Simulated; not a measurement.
# Ag, a composed functional: a self-consistent calculation at fixed positions

Program: an electronic-structure code (development build), plane waves with its own PAW datasets. The system is an isolated atom, molecule or cluster in a periodic box.

## Input

Lengths are in Å, energies in eV and positions fractional. Keys for the starting density, mixing and convergence are left out.

```yaml
crystal:
  lattice:
    - [10.84198, 0.0, 0.0]
    - [0.0, 11.21434, 0.0]
    - [0.0, 0.0, 11.039065]
  atoms:
    - { symbol: Ag, position: [0.5, 0.5, 0.5], spin: 1.0 }
kpoints:
  mp_grid: { grid: [1, 1, 1], shift: [0.0, 0.0, 0.0] }
magnetization:
  spin_polarized: true
scf:
  occupations: { method: fermi_dirac, width: 0.0137 }
hamiltonian:
  pseudopotentials: { kind: paw }
  xc: { exchange: r2scan, correlation: pbe }
basis:
  ecutwfc: 500
```

## Result

- Free energy: -7600.5184 eV per cell, -7600.5184 eV per atom (its zero depends on the PAW datasets)
- Energy extrapolated to zero smearing: -7600.5184 eV per cell
- Valence electrons: 19
- k-points at the start of the run: 1
- Spin: collinear
- Total spin moment of the cell: about -1.0 μB

Electrons near each atom are the smooth valence density's integral over a sphere (radii in Å: Ag 1.40). The spheres may overlap, only waves up to 11 Å⁻¹ are summed, and the values aren't ionic charges. The spin moments are the program's own, from other spheres that don't overlap.

| Atom | Electrons | Spin moment, μB |
|---|---|---|
| Ag 1 | 17.83 | -1.00 |

Long-wave Fourier components of the smooth valence density, as its integral over the cell times exp(-iG·r), in electrons:

| h k l | d, Å | Re | Im |
|---|---|---|---|
| 0 1 0 | 11.214 | -18.4 | 0.00 |
| 0 0 1 | 11.039 | -18.4 | 0.00 |
| 1 0 0 | 10.842 | -18.3 | 0.00 |
| 0 1 1 | 7.867 | 17.8 | 0.00 |
| 0 1 -1 | 7.867 | 17.8 | 0.00 |
| 1 1 0 | 7.795 | 17.7 | 0.00 |
| 1 -1 0 | 7.795 | 17.7 | 0.00 |
| 1 0 1 | 7.735 | 17.7 | 0.00 |
| 1 0 -1 | 7.735 | 17.7 | 0.00 |
| 1 1 1 | 6.367 | -17.2 | 0.00 |
| 1 1 -1 | 6.367 | -17.2 | 0.00 |
| 1 -1 1 | 6.367 | -17.2 | 0.00 |
| 1 -1 -1 | 6.367 | -17.2 | 0.00 |
| 0 2 0 | 5.607 | 16.7 | 0.00 |

This state isn't known to be the ground state.
